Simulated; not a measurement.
# Ga8Ho2, PBE: a self-consistent calculation at fixed positions

Program: an electronic-structure code (development build), plane waves with its own PAW datasets. The cell is a known structure type with other elements put in, then strained and with its atoms displaced. It was generated, and needn't be a real material.

## Input

Lengths are in Å, energies in eV and positions fractional. Keys for the starting density, mixing and convergence are left out.

```yaml
crystal:
  lattice:
    - [3.168077, 1.850651, 4.907785]
    - [-3.06675, 1.731594, 4.887614]
    - [-0.052444, -3.531141, 4.879441]
  atoms:
    - { symbol: Ga, position: [0.005762, 0.979757, 0.01089] }
    - { symbol: Ga, position: [0.500151, 0.53797, 0.465331] }
    - { symbol: Ga, position: [0.784875, 0.687728, 0.280752] }
    - { symbol: Ga, position: [0.24871, 0.819958, 0.684295] }
    - { symbol: Ga, position: [0.678944, 0.237193, 0.830199] }
    - { symbol: Ga, position: [0.197511, 0.303173, 0.761155] }
    - { symbol: Ga, position: [0.774185, 0.178988, 0.306487] }
    - { symbol: Ga, position: [0.306878, 0.784865, 0.163941] }
    - { symbol: Ho, position: [0.281743, 0.250282, 0.249048] }
    - { symbol: Ho, position: [0.745915, 0.755269, 0.770709] }
kpoints:
  mp_grid: { grid: [4, 4, 4], shift: [0.5, 0.5, 0.5] }
magnetization:
  spin_polarized: false
scf:
  occupations: { method: fermi_dirac }
  lower_state_search: "off"
hamiltonian:
  pseudopotentials: { kind: paw }
  xc: pbe
basis:
  ecutwfc: 420
```

## Result

- Free energy: -52890.4194 eV per cell, -5289.0419 eV per atom (its zero depends on the PAW datasets)
- Energy extrapolated to zero smearing: -52889.8240 eV per cell
- Valence electrons: 146
- k-points at the start of the run: 32
- Spin: not polarised

Electrons near each atom are the smooth valence density's integral over a sphere (radii in Å: Ga 1.40, Ho 1.40). The spheres may overlap, only waves up to 11 Å⁻¹ are summed, and the values aren't ionic charges.

| Atom | Electrons |
|---|---|
| Ga 1 | 13.41 |
| Ga 2 | 13.34 |
| Ga 3 | 12.79 |
| Ga 4 | 12.53 |
| Ga 5 | 12.40 |
| Ga 6 | 12.34 |
| Ga 7 | 12.42 |
| Ga 8 | 12.80 |
| Ho 9 | 19.22 |
| Ho 10 | 19.20 |

Long-wave Fourier components of the smooth valence density, as its integral over the cell times exp(-iG·r), in electrons:

| h k l | d, Å | Re | Im |
|---|---|---|---|
| 1 0 0 | 5.140 | -4.91 | -0.23 |
| 0 0 1 | 4.990 | 4.05 | -3.19 |
| 0 1 0 | 4.972 | 5.77 | 3.62 |
| 1 1 1 | 4.891 | -0.73 | 0.38 |
| 0 1 1 | 4.366 | 7.26 | -0.76 |
| 1 1 0 | 4.320 | 5.09 | -1.72 |
| 1 0 1 | 4.295 | 6.32 | 2.42 |
| 1 0 -1 | 3.134 | 21.5 | -3.75 |
| 1 -1 0 | 3.116 | 26.8 | -1.70 |
| 2 1 1 | 3.059 | 28.4 | -10.0 |
| 0 1 -1 | 3.032 | 26.1 | -2.78 |
| 1 2 1 | 3.011 | 29.0 | -6.43 |
| 1 1 2 | 3.010 | 29.7 | -8.09 |
| 1 -1 -1 | 2.684 | -0.17 | -0.45 |

This state isn't known to be the ground state.
